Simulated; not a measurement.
# NdBi2O4Br, a composed functional: a self-consistent calculation at fixed positions

Program: an electronic-structure code (development build), plane waves with its own PAW datasets. The cell is strained, with displaced atoms. It was generated, and needn't be a real material.

## Input

Lengths are in Å, energies in eV and positions fractional. Keys for the starting density, mixing and convergence are left out.

```yaml
crystal:
  lattice:
    - [3.903133, -0.131608, -0.064141]
    - [-0.131608, 3.756321, 0.020387]
    - [-0.150557, 0.047855, 9.056824]
  atoms:
    - { symbol: Nd, position: [0.968588, 0.973422, 0.9949] }
    - { symbol: Bi, position: [0.493626, 0.460074, 0.743759] }
    - { symbol: Bi, position: [0.488516, 0.463135, 0.2818] }
    - { symbol: O, position: [0.466204, 0.006043, 0.825168] }
    - { symbol: O, position: [0.05207, 0.558128, 0.850976] }
    - { symbol: O, position: [0.491384, 0.055037, 0.160999] }
    - { symbol: O, position: [0.059852, 0.531192, 0.158141] }
    - { symbol: Br, position: [0.018858, 0.956065, 0.506285] }
kpoints:
  mp_grid: { grid: [5, 5, 2], shift: [0.5, 0.0, 0.5] }
magnetization:
  spin_polarized: false
scf:
  occupations: { method: fermi_dirac }
  lower_state_search: "off"
hamiltonian:
  pseudopotentials: { kind: paw }
  xc: { exchange: { b88: 0.54, rpw86: 0.46 }, correlation: lyp }
basis:
  ecutwfc: 420
```

## Result

- Free energy: -37345.3350 eV per cell, -4668.1669 eV per atom (its zero depends on the PAW datasets)
- Energy extrapolated to zero smearing: -37345.1054 eV per cell
- Valence electrons: 75
- k-points at the start of the run: 25
- Spin: not polarised

Electrons near each atom are the smooth valence density's integral over a sphere (radii in Å: Nd 1.40, Bi 1.40, O 0.95, Br 1.40). The spheres may overlap, only waves up to 11 Å⁻¹ are summed, and the values aren't ionic charges.

| Atom | Electrons |
|---|---|
| Nd 1 | 11.73 |
| Bi 2 | 13.27 |
| Bi 3 | 13.12 |
| O 4 | 5.92 |
| O 5 | 5.83 |
| O 6 | 5.83 |
| O 7 | 5.78 |
| Br 8 | 6.12 |

Long-wave Fourier components of the smooth valence density, as its integral over the cell times exp(-iG·r), in electrons:

| h k l | d, Å | Re | Im |
|---|---|---|---|
| 0 0 1 | 9.053 | 15.3 | 0.94 |
| 0 0 2 | 4.526 | -15.6 | 3.24 |
| 1 0 0 | 3.895 | -7.43 | -4.75 |
| 0 1 0 | 3.750 | -6.27 | -1.11 |
| 1 0 -1 | 3.620 | 6.75 | -0.41 |
| 1 0 1 | 3.536 | 6.96 | -0.49 |
| 0 1 1 | 3.475 | 3.96 | 2.37 |
| 0 1 -1 | 3.453 | 7.40 | 0.26 |
| 0 0 3 | 3.018 | -8.72 | -0.82 |
| 1 0 -2 | 3.001 | 25.5 | 4.98 |
| 1 0 2 | 2.906 | 25.5 | 1.92 |
| 0 1 2 | 2.901 | 20.0 | 2.84 |
| 0 1 -2 | 2.875 | 22.7 | 7.21 |
| 1 -1 0 | 2.799 | 5.73 | -5.62 |

This state isn't known to be the ground state.
